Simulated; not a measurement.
# Ga3Cl9, r2SCAN: a self-consistent calculation at fixed positions

Program: an electronic-structure code (development build), plane waves with its own PAW datasets. The cell is a known structure type with other elements put in, at an estimated volume. It was generated, and needn't be a real material.

## Input

Lengths are in Å, energies in eV and positions fractional. Keys for the starting density, mixing and convergence are left out.

```yaml
crystal:
  lattice:
    - [6.37552, 0.0, 0.0]
    - [-3.18776, 5.521369, 0.0]
    - [0.0, 0.0, 8.082556]
  atoms:
    - { symbol: Ga, position: [0.0, 0.0, 0.0] }
    - { symbol: Ga, position: [0.3333, 0.6667, 0.667] }
    - { symbol: Ga, position: [0.6667, 0.3333, 0.333] }
    - { symbol: Cl, position: [0.667, 0.667, 0.5] }
    - { symbol: Cl, position: [0.333, 0.0, 0.5] }
    - { symbol: Cl, position: [0.0, 0.333, 0.5] }
    - { symbol: Cl, position: [0.167, 0.833, 0.167] }
    - { symbol: Cl, position: [0.167, 0.334, 0.167] }
    - { symbol: Cl, position: [0.666, 0.833, 0.167] }
    - { symbol: Cl, position: [0.833, 0.167, 0.833] }
    - { symbol: Cl, position: [0.334, 0.167, 0.833] }
    - { symbol: Cl, position: [0.833, 0.666, 0.833] }
kpoints:
  mp_grid: { grid: [3, 3, 3], shift: [0.0, 0.0, 0.0] }
magnetization:
  spin_polarized: false
scf:
  occupations: { method: fermi_dirac }
  lower_state_search: "off"
hamiltonian:
  pseudopotentials: { kind: paw }
  xc: r2scan
basis:
  ecutwfc: 500
```

## Result

- Free energy: -21128.8198 eV per cell, -1760.7350 eV per atom (its zero depends on the PAW datasets)
- Energy extrapolated to zero smearing: -21128.6527 eV per cell
- Valence electrons: 102
- k-points at the start of the run: 10
- Spin: not polarised

Electrons near each atom are the smooth valence density's integral over a sphere (radii in Å: Ga 1.40, Cl 1.28). The spheres may overlap, only waves up to 11 Å⁻¹ are summed, and the values aren't ionic charges.

| Atom | Electrons |
|---|---|
| Ga 1 | 12.47 |
| Ga 2 | 11.47 |
| Ga 3 | 11.47 |
| Cl 4 | 6.13 |
| Cl 5 | 6.13 |
| Cl 6 | 6.13 |
| Cl 7 | 6.17 |
| Cl 8 | 6.17 |
| Cl 9 | 6.17 |
| Cl 10 | 6.17 |
| Cl 11 | 6.17 |
| Cl 12 | 6.17 |

Long-wave Fourier components of the smooth valence density, as the integral over the cell of the density times exp(-iG·r), in electrons:

| h k l | d, Å | Re | Im |
|---|---|---|---|
| 0 0 1 | 8.083 | 0.19 | 0.00 |
| 0 1 0 | 5.521 | 5.78 | 0.00 |
| 1 0 0 | 5.521 | 5.78 | 0.00 |
| 1 -1 0 | 5.521 | 5.77 | 0.00 |
| 0 1 1 | 4.559 | 10.4 | 0.00 |
| 0 1 -1 | 4.559 | 26.5 | 0.00 |
| 1 0 1 | 4.559 | 26.5 | 0.00 |
| 1 0 -1 | 4.559 | 10.4 | 0.00 |
| 1 -1 1 | 4.559 | 10.4 | 0.00 |
| 1 -1 -1 | 4.559 | 26.5 | 0.00 |
| 0 0 2 | 4.041 | -0.11 | 0.00 |
| 0 1 2 | 3.261 | 31.8 | 0.00 |
| 0 1 -2 | 3.261 | -7.77 | 0.00 |
| 1 0 2 | 3.261 | -7.77 | 0.00 |

This state isn't known to be the ground state.
